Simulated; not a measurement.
# TaCuN2, a composed functional: a self-consistent calculation at fixed positions

Program: an electronic-structure code (development build), plane waves with its own PAW datasets. The cell matches entry 4030363 of the Crystallography Open Database, at 0.980 times its volume per atom.

## Input

Lengths are in Å, energies in eV and positions fractional. Keys for the starting density, mixing and convergence are left out.

```yaml
crystal:
  lattice:
    - [1.55741998, 0.89918159, 5.77344922]
    - [-1.55741998, 0.89918159, 5.77344922]
    - [0.0, -1.79835325, 5.77344922]
  atoms:
    - { symbol: Ta, position: [0.5, 0.5, 0.5] }
    - { symbol: Cu, position: [0.0, 0.0, 0.0], spin: 1.0 }
    - { symbol: "N", position: [0.119, 0.119, 0.119] }
    - { symbol: "N", position: [0.881, 0.881, 0.881] }
kpoints:
  mp_grid: { grid: [4, 4, 4], shift: [0, 0, 0] }
magnetization:
  spin_polarized: true
scf:
  occupations: { method: fermi_dirac, width: 0.0101 }
hamiltonian:
  pseudopotentials: { kind: paw }
  xc: { preset: r2scan0, exx: 0.271 }
basis:
  ecutwfc: 500
```

## Result

The hybrid ran on the mesh above. Its free energy and density were then corrected to a 7×7×7 mesh, by adding the change that an r2SCAN run showed between the two meshes.

- Free energy: -17338.8796 eV per cell, -4334.7199 eV per atom (its zero depends on the PAW datasets)
- Valence electrons: 42
- k-points at the start of the run: 13
- Spin: collinear, with every site's spin moment under 0.01 μB

Electrons near each atom are the smooth valence density's integral over a sphere (radii in Å: Ta 1.40, Cu 1.40, N 1.02). The spheres may overlap, only waves up to 11 Å⁻¹ are summed, and the values aren't ionic charges.

| Atom | Electrons |
|---|---|
| Ta 1 | 12.24 |
| Cu 2 | 18.45 |
| N 3 | 5.31 |
| N 4 | 5.31 |

Long-wave Fourier components of the smooth valence density, as its integral over the cell times exp(-iG·r), in electrons:

| h k l | d, Å | Re | Im |
|---|---|---|---|
| 1 1 1 | 5.773 | 1.36 | 0.00 |
| 2 2 2 | 2.887 | 19.0 | 0.00 |
| 0 0 1 | 2.665 | 13.0 | 0.00 |
| 0 1 0 | 2.665 | 13.0 | 0.00 |
| 1 0 0 | 2.665 | 13.0 | 0.00 |
| 0 1 1 | 2.575 | 19.3 | 0.00 |
| 1 0 1 | 2.575 | 19.3 | 0.00 |
| 1 1 0 | 2.575 | 19.3 | 0.00 |
| 1 1 2 | 2.290 | 11.9 | 0.00 |
| 1 2 1 | 2.290 | 11.9 | 0.00 |
| 2 1 1 | 2.290 | 11.9 | 0.00 |
| 1 2 2 | 2.128 | 4.16 | 0.00 |
| 2 1 2 | 2.128 | 4.16 | 0.00 |
| 2 2 1 | 2.128 | 4.16 | 0.00 |

This state isn't known to be the ground state.
